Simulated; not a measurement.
# Se6Tl6B2, PBE: a self-consistent calculation at fixed positions

Program: an electronic-structure code (development build), plane waves with its own PAW datasets. The cell is a slab in vacuum. It was generated, and needn't be a real material.

## Input

Lengths are in Å, energies in eV and positions fractional. Keys for the starting density, mixing and convergence are left out.

```yaml
crystal:
  lattice:
    - [10.151689, 0.0, 0.0]
    - [-0.136328, -5.564792, 0.0]
    - [0.0, 0.0, 22.60630908]
  atoms:
    - { symbol: Se, position: [0.244298, 0.601108, 0.51534646] }
    - { symbol: Se, position: [0.748288, 0.172979, 0.54704596] }
    - { symbol: Se, position: [0.075575, 0.171751, 0.4288865] }
    - { symbol: Se, position: [0.565337, 0.55418, 0.6276816] }
    - { symbol: Se, position: [0.913293, 0.55869, 0.62906931] }
    - { symbol: Se, position: [0.411944, 0.196576, 0.42432367] }
    - { symbol: Tl, position: [0.561025, 0.640801, 0.47498979] }
    - { symbol: Tl, position: [0.056658, 0.104671, 0.57565853] }
    - { symbol: Tl, position: [0.423651, 0.11471, 0.58484973] }
    - { symbol: Tl, position: [0.936393, 0.646579, 0.47789709] }
    - { symbol: Tl, position: [0.259155, 0.797108, 0.37093069] }
    - { symbol: Tl, position: [0.748975, 0.183369, 0.37686262] }
    - { symbol: B, position: [0.235731, 0.297178, 0.45207368] }
    - { symbol: B, position: [0.737139, 0.43604, 0.59622728] }
kpoints:
  mp_grid: { grid: [2, 3, 1], shift: [0.5, 0.0, 0.0] }
magnetization:
  spin_polarized: false
scf:
  occupations: { method: fermi_dirac }
hamiltonian:
  pseudopotentials: { kind: paw }
  xc: pbe
basis:
  ecutwfc: 420
```

## Result

- Free energy: -101792.8822 eV per cell, -7270.9202 eV per atom (its zero depends on the PAW datasets)
- Energy extrapolated to zero smearing: -101792.8276 eV per cell
- Valence electrons: 180
- k-points at the start of the run: 3
- Spin: not polarised

Electrons near each atom are the smooth valence density's integral over a sphere (radii in Å: Se 1.40, Tl 1.40, B 1.15). The spheres may overlap, only waves up to 11 Å⁻¹ are summed, and the values aren't ionic charges.

| Atom | Electrons |
|---|---|
| Se 1 | 14.88 |
| Se 2 | 15.18 |
| Se 3 | 15.24 |
| Se 4 | 15.01 |
| Se 5 | 14.97 |
| Se 6 | 15.10 |
| Tl 7 | 11.14 |
| Tl 8 | 11.15 |
| Tl 9 | 11.15 |
| Tl 10 | 11.14 |
| Tl 11 | 11.15 |
| Tl 12 | 11.08 |
| B 13 | 2.94 |
| B 14 | 3.01 |

Long-wave Fourier components of the smooth valence density, as the integral over the cell of the density times exp(-iG·r), in electrons:

| h k l | d, Å | Re | Im |
|---|---|---|---|
| 0 0 1 | 22.606 | -152 | 6.34 |
| 0 0 2 | 11.303 | 85.2 | -8.11 |
| 1 0 0 | 10.149 | -0.18 | -1.59 |
| 1 0 1 | 9.258 | -17.3 | 3.65 |
| 1 0 -1 | 9.258 | 16.0 | 4.04 |
| 1 0 2 | 7.551 | 27.2 | -8.31 |
| 1 0 -2 | 7.551 | -21.9 | -8.84 |
| 0 0 3 | 7.535 | -13.5 | 3.78 |
| 1 0 3 | 6.050 | -25.4 | 11.3 |
| 1 0 -3 | 6.050 | 16.2 | 11.4 |
| 0 0 4 | 5.652 | -30.8 | 4.12 |
| 0 1 0 | 5.565 | -12.5 | -19.6 |
| 0 1 1 | 5.404 | 2.70 | -1.77 |
| 0 1 -1 | 5.404 | 15.7 | 37.6 |

This state isn't known to be the ground state.
